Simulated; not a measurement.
# CrMg11O12, r2SCAN: a self-consistent calculation at fixed positions

Program: an electronic-structure code (development build), plane waves with its own PAW datasets. The cell is a crystal's, with a point defect. It was generated, and needn't be a real material.

## Input

Lengths are in Å, energies in eV and positions fractional. Keys for the starting density, mixing and convergence are left out.

```yaml
crystal:
  lattice:
    - [0.0, 4.19426346, 4.19426346]
    - [4.19426346, 0.0, 4.19426346]
    - [6.29139518, 6.29139518, 0.0]
  atoms:
    - { symbol: Cr, position: [0.0, 0.0, 0.0], spin: 3.0 }
    - { symbol: Mg, position: [0.0, 0.0, 0.333333333] }
    - { symbol: Mg, position: [0.0, 0.0, 0.666666667] }
    - { symbol: Mg, position: [0.0, 0.5, 0.0] }
    - { symbol: Mg, position: [0.0, 0.5, 0.333333333] }
    - { symbol: Mg, position: [0.0, 0.5, 0.666666667] }
    - { symbol: Mg, position: [0.5, 0.0, 0.0] }
    - { symbol: Mg, position: [0.5, 0.0, 0.333333333] }
    - { symbol: Mg, position: [0.5, 0.0, 0.666666667] }
    - { symbol: Mg, position: [0.5, 0.5, 0.0] }
    - { symbol: Mg, position: [0.5, 0.5, 0.333333333] }
    - { symbol: Mg, position: [0.5, 0.5, 0.666666667] }
    - { symbol: O, position: [0.25, 0.25, 0.166666667] }
    - { symbol: O, position: [0.25, 0.25, 0.5] }
    - { symbol: O, position: [0.25, 0.25, 0.833333333] }
    - { symbol: O, position: [0.25, 0.75, 0.166666667] }
    - { symbol: O, position: [0.25, 0.75, 0.5] }
    - { symbol: O, position: [0.25, 0.75, 0.833333333] }
    - { symbol: O, position: [0.75, 0.25, 0.166666667] }
    - { symbol: O, position: [0.75, 0.25, 0.5] }
    - { symbol: O, position: [0.75, 0.25, 0.833333333] }
    - { symbol: O, position: [0.75, 0.75, 0.166666667] }
    - { symbol: O, position: [0.75, 0.75, 0.5] }
    - { symbol: O, position: [0.75, 0.75, 0.833333333] }
kpoints:
  mp_grid: { grid: [4, 4, 3], shift: [0.5, 0.5, 0.0] }
magnetization:
  spin_polarized: true
scf:
  occupations: { method: fermi_dirac, width: 0.0106 }
hamiltonian:
  pseudopotentials: { kind: paw }
  xc: r2scan
basis:
  ecutwfc: 500
total_charge: 1
```

## Result

- Free energy: -31445.5126 eV per cell, -1310.2297 eV per atom (its zero depends on the PAW datasets)
- Energy extrapolated to zero smearing: -31445.5126 eV per cell
- Valence electrons: 195
- k-points at the start of the run: 16
- Spin: collinear
- Total spin moment of the cell: about 3.0 μB

Electrons near each atom are the smooth valence density's integral over a sphere (radii in Å: Cr 1.40, Mg 1.40, O 0.95). The spheres may overlap, only waves up to 11 Å⁻¹ are summed, and the values aren't ionic charges. The spin moments are the program's own, from other spheres that don't overlap.

| Atom | Electrons | Spin moment, μB |
|---|---|---|
| Cr 1 | 13.48 | 2.52 |
| Mg 2 | 9.73 | 0.00 |
| Mg 3 | 9.73 | 0.00 |
| Mg 4 | 9.74 | 0.00 |
| Mg 5 | 9.74 | 0.00 |
| Mg 6 | 9.74 | 0.00 |
| Mg 7 | 9.74 | 0.00 |
| Mg 8 | 9.74 | 0.00 |
| Mg 9 | 9.74 | 0.00 |
| Mg 10 | 9.74 | 0.00 |
| Mg 11 | 9.70 | 0.00 |
| Mg 12 | 9.70 | 0.00 |
| O 13 | 5.82 | 0.00 |
| O 14 | 5.82 | 0.00 |
| O 15 | 5.81 | 0.01 |
| O 16 | 5.80 | 0.01 |
| O 17 | 5.82 | 0.00 |
| O 18 | 5.80 | 0.01 |
| O 19 | 5.80 | 0.01 |
| O 20 | 5.82 | 0.00 |
| O 21 | 5.80 | 0.01 |
| O 22 | 5.81 | 0.01 |
| O 23 | 5.82 | 0.00 |
| O 24 | 5.82 | 0.00 |

Long-wave Fourier components of the smooth valence density, as its integral over the cell times exp(-iG·r), in electrons:

| h k l | d, Å | Re | Im |
|---|---|---|---|
| 0 0 1 | 7.265 | 3.42 | 0.00 |
| 1 1 1 | 5.137 | 3.17 | 0.00 |
| 0 1 0 | 4.843 | 3.15 | 0.00 |
| 1 0 0 | 4.843 | 3.15 | 0.00 |
| 0 1 1 | 4.843 | 3.02 | 0.00 |
| 1 0 1 | 4.843 | 3.02 | 0.00 |
| 1 1 0 | 4.194 | 2.73 | 0.00 |
| 1 1 2 | 4.194 | 2.97 | 0.00 |
| 0 0 2 | 3.632 | 2.85 | 0.00 |
| 0 1 -1 | 3.524 | 2.62 | 0.00 |
| 1 0 -1 | 3.524 | 2.62 | 0.00 |
| 0 1 2 | 3.524 | 2.39 | 0.00 |
| 1 0 2 | 3.524 | 2.39 | 0.00 |
| 1 -1 0 | 2.966 | 2.14 | 0.00 |

This state isn't known to be the ground state.
